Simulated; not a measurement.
# Sr4Ga4, PBE: a self-consistent calculation at fixed positions

Program: an electronic-structure code (development build), plane waves with its own PAW datasets. The cell is a known structure type with other elements put in, then strained and with its atoms displaced. It was generated, and needn't be a real material.

## Input

Lengths are in Å, energies in eV and positions fractional. Keys for the starting density, mixing and convergence are left out.

```yaml
crystal:
  lattice:
    - [5.908847, 0.142666, 0.055603]
    - [0.757258, 6.221449, 0.106917]
    - [1.373556, 2.448664, 6.075525]
  atoms:
    - { symbol: Sr, position: [0.263753, 0.166622, 0.072745] }
    - { symbol: Sr, position: [0.790047, 0.871689, 0.866265] }
    - { symbol: Sr, position: [0.659996, 0.311168, 0.352536] }
    - { symbol: Sr, position: [0.338995, 0.705708, 0.648155] }
    - { symbol: Ga, position: [0.080279, 0.302083, 0.584588] }
    - { symbol: Ga, position: [0.872059, 0.727237, 0.410117] }
    - { symbol: Ga, position: [0.203414, 0.607802, 0.192074] }
    - { symbol: Ga, position: [0.769434, 0.371501, 0.754029] }
kpoints:
  mp_grid: { grid: [3, 3, 3], shift: [0.0, 0.5, 0.5] }
magnetization:
  spin_polarized: false
scf:
  occupations: { method: fermi_dirac }
  lower_state_search: "off"
hamiltonian:
  pseudopotentials: { kind: paw }
  xc: pbe
basis:
  ecutwfc: 420
```

## Result

- Free energy: -29310.0358 eV per cell, -3663.7545 eV per atom (its zero depends on the PAW datasets)
- Energy extrapolated to zero smearing: -29309.9673 eV per cell
- Valence electrons: 92
- k-points at the start of the run: 14
- Spin: not polarised

Electrons near each atom are the smooth valence density's integral over a sphere (radii in Å: Sr 1.40, Ga 1.40). The spheres may overlap, only waves up to 11 Å⁻¹ are summed, and the values aren't ionic charges.

| Atom | Electrons |
|---|---|
| Sr 1 | 8.05 |
| Sr 2 | 8.08 |
| Sr 3 | 8.11 |
| Sr 4 | 8.08 |
| Ga 5 | 12.48 |
| Ga 6 | 12.15 |
| Ga 7 | 12.11 |
| Ga 8 | 12.54 |

Long-wave Fourier components of the smooth valence density, as its integral over the cell times exp(-iG·r), in electrons:

| h k l | d, Å | Re | Im |
|---|---|---|---|
| 0 0 1 | 6.023 | -12.7 | 2.85 |
| 1 0 0 | 5.752 | 16.1 | 2.94 |
| 0 1 0 | 5.725 | -18.4 | -1.47 |
| 0 1 1 | 5.288 | 19.3 | 2.02 |
| 1 0 1 | 4.596 | -21.1 | -6.60 |
| 1 1 1 | 4.395 | 22.4 | 9.57 |
| 1 1 0 | 4.189 | -2.34 | 2.80 |
| 1 -1 0 | 3.938 | -5.90 | 0.79 |
| 1 0 -1 | 3.828 | 3.37 | -7.25 |
| 1 -1 -1 | 3.531 | 9.47 | 0.77 |
| 0 1 -1 | 3.527 | -1.86 | -1.41 |
| 0 1 2 | 3.225 | 2.13 | 5.97 |
| 1 1 2 | 3.136 | -32.2 | -3.24 |
| 1 -1 1 | 3.102 | -6.31 | -2.17 |

This state isn't known to be the ground state.
